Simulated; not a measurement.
# Ni2B2Hf, a composed functional: a self-consistent calculation at fixed positions

Program: an electronic-structure code (development build), plane waves with its own PAW datasets. The cell is a known structure type with other elements put in, then strained and with its atoms displaced. It was generated, and needn't be a real material.

## Input

Lengths are in Å, energies in eV and positions fractional. Keys for the starting density, mixing and convergence are left out.

```yaml
crystal:
  lattice:
    - [0.000613, 3.39548, -0.017188]
    - [3.357375, 0.000613, -0.002101]
    - [1.681704, 1.720221, -4.406255]
  atoms:
    - { symbol: Ni, position: [0.735343, 0.216351, 0.511461], spin: 2.0 }
    - { symbol: Ni, position: [0.254795, 0.743772, 0.478464], spin: 2.0 }
    - { symbol: B, position: [0.418412, 0.348305, 0.244323] }
    - { symbol: B, position: [0.67096, 0.667174, 0.676008] }
    - { symbol: Hf, position: [0.006151, 0.022252, 0.005962] }
kpoints:
  mp_grid: { grid: [6, 6, 4], shift: [0, 0, 0] }
magnetization:
  spin_polarized: true
scf:
  occupations: { method: fermi_dirac }
hamiltonian:
  pseudopotentials: { kind: paw }
  xc:
    exchange: pbe
    correlation: pbe
    exx: { coeff: 0.464, omega: 0.241 }
basis:
  ecutwfc: 420
```

## Result

- Free energy: -27708.0253 eV per cell, -5541.6051 eV per atom (its zero depends on the PAW datasets)
- Energy extrapolated to zero smearing: -27708.0072 eV per cell
- Valence electrons: 68
- k-points at the start of the run: 76
- Spin: collinear
- Total spin moment of the cell: about 1.4 μB

Electrons near each atom are the smooth valence density's integral over a sphere (radii in Å: Ni 1.38, B 1.15, Hf 1.40). The spheres may overlap, only waves up to 11 Å⁻¹ are summed, and the values aren't ionic charges. The spin moments are the program's own, from other spheres that don't overlap.

| Atom | Electrons | Spin moment, μB |
|---|---|---|
| Ni 1 | 19.16 | 0.60 |
| Ni 2 | 19.09 | 0.66 |
| B 3 | 3.14 | 0.02 |
| B 4 | 3.60 | -0.02 |
| Hf 5 | 24.01 | 0.08 |

Long-wave Fourier components of the smooth valence density, as its integral over the cell times exp(-iG·r), in electrons:

| h k l | d, Å | Re | Im |
|---|---|---|---|
| 0 0 1 | 4.396 | -11.0 | -2.01 |
| 1 0 1 | 3.178 | 15.1 | -1.39 |
| 1 0 0 | 3.157 | 14.2 | -0.14 |
| 0 1 1 | 3.138 | 16.0 | -3.52 |
| 0 1 0 | 3.135 | 18.5 | -2.14 |
| 1 1 1 | 2.388 | -7.75 | -7.77 |
| 1 -1 0 | 2.387 | -7.91 | 3.32 |
| 1 0 2 | 2.230 | 18.2 | -0.92 |
| 0 1 2 | 2.209 | 11.5 | -2.86 |
| 1 0 -1 | 2.208 | 18.2 | -0.64 |
| 0 1 -1 | 2.207 | 10.4 | -2.18 |
| 0 0 2 | 2.198 | 34.2 | -0.31 |
| 1 1 2 | 2.105 | 33.4 | 1.55 |
| 1 -1 1 | 2.103 | 33.9 | -0.56 |

This state isn't known to be the ground state.
